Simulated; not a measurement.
# CdCs2F6Mo, ωPBEh: a self-consistent calculation at fixed positions

Program: an electronic-structure code (development build), plane waves with its own PAW datasets. The cell is a known structure type with other elements put in, then strained and with its atoms displaced. It was generated, and needn't be a real material.

## Input

Lengths are in Å, energies in eV and positions fractional. Keys for the starting density, mixing and convergence are left out.

```yaml
crystal:
  lattice:
    - [-0.012873, 4.390523, 4.623177]
    - [4.775031, -0.256002, 4.866306]
    - [4.505426, 4.364047, 0.013603]
  atoms:
    - { symbol: Cd, position: [0.493242, 0.512305, 0.479298] }
    - { symbol: Cs, position: [0.241192, 0.230184, 0.31683] }
    - { symbol: Cs, position: [0.733081, 0.780824, 0.739554] }
    - { symbol: F, position: [0.808387, 0.14621, 0.224606] }
    - { symbol: F, position: [0.193165, 0.815866, 0.232781] }
    - { symbol: F, position: [0.246953, 0.78469, 0.7413] }
    - { symbol: F, position: [0.825004, 0.211582, 0.753326] }
    - { symbol: F, position: [0.200151, 0.228879, 0.776246] }
    - { symbol: F, position: [0.784226, 0.796609, 0.208335] }
    - { symbol: Mo, position: [0.9957, 0.022682, 0.97334] }
kpoints:
  mp_grid: { grid: [2, 2, 2], shift: [0, 0, 0] }
magnetization:
  spin_polarized: false
scf:
  occupations: { method: gaussian, width: 0.0733 }
hamiltonian:
  pseudopotentials: { kind: paw }
  xc: wpbeh
basis:
  ecutwfc: 420
```

## Result

The hybrid ran on the mesh above. Its free energy and density were then corrected to a 4×3×4 mesh, by adding the change that a PBE run showed between the two meshes.

- Free energy: -29409.6967 eV per cell, -2940.9697 eV per atom (its zero depends on the PAW datasets)
- Valence electrons: 94
- k-points at the start of the run: 8
- Spin: not polarised

Electrons near each atom are the smooth valence density's integral over a sphere (radii in Å: Cd 1.40, Cs 1.40, F 0.96, Mo 1.40). The spheres may overlap, only waves up to 11 Å⁻¹ are summed, and the values aren't ionic charges.

| Atom | Electrons |
|---|---|
| Cd 1 | 18.69 |
| Cs 2 | 6.71 |
| Cs 3 | 6.69 |
| F 4 | 6.86 |
| F 5 | 6.74 |
| F 6 | 6.72 |
| F 7 | 6.85 |
| F 8 | 6.77 |
| F 9 | 6.73 |
| Mo 10 | 13.66 |

Long-wave Fourier components of the smooth valence density, as its integral over the cell times exp(-iG·r), in electrons:

| h k l | d, Å | Re | Im |
|---|---|---|---|
| 0 1 0 | 5.639 | 7.93 | 0.46 |
| 1 0 0 | 5.266 | 4.33 | -1.13 |
| 1 1 1 | 5.232 | 4.00 | -0.85 |
| 0 0 1 | 5.219 | -5.00 | 0.20 |
| 1 1 0 | 4.729 | 29.8 | -3.20 |
| 0 1 1 | 4.635 | 30.8 | -0.98 |
| 1 0 1 | 4.495 | 30.2 | 6.25 |
| 1 2 1 | 3.400 | 23.1 | -6.20 |
| 0 1 -1 | 3.337 | 18.4 | -0.59 |
| 1 -1 0 | 3.328 | 23.8 | 8.56 |
| 1 0 -1 | 3.227 | 18.3 | 1.29 |
| 2 1 1 | 3.184 | 20.5 | 2.74 |
| 1 1 2 | 3.135 | 17.3 | 1.72 |
| 1 2 0 | 2.932 | -5.59 | 1.51 |

This state isn't known to be the ground state.
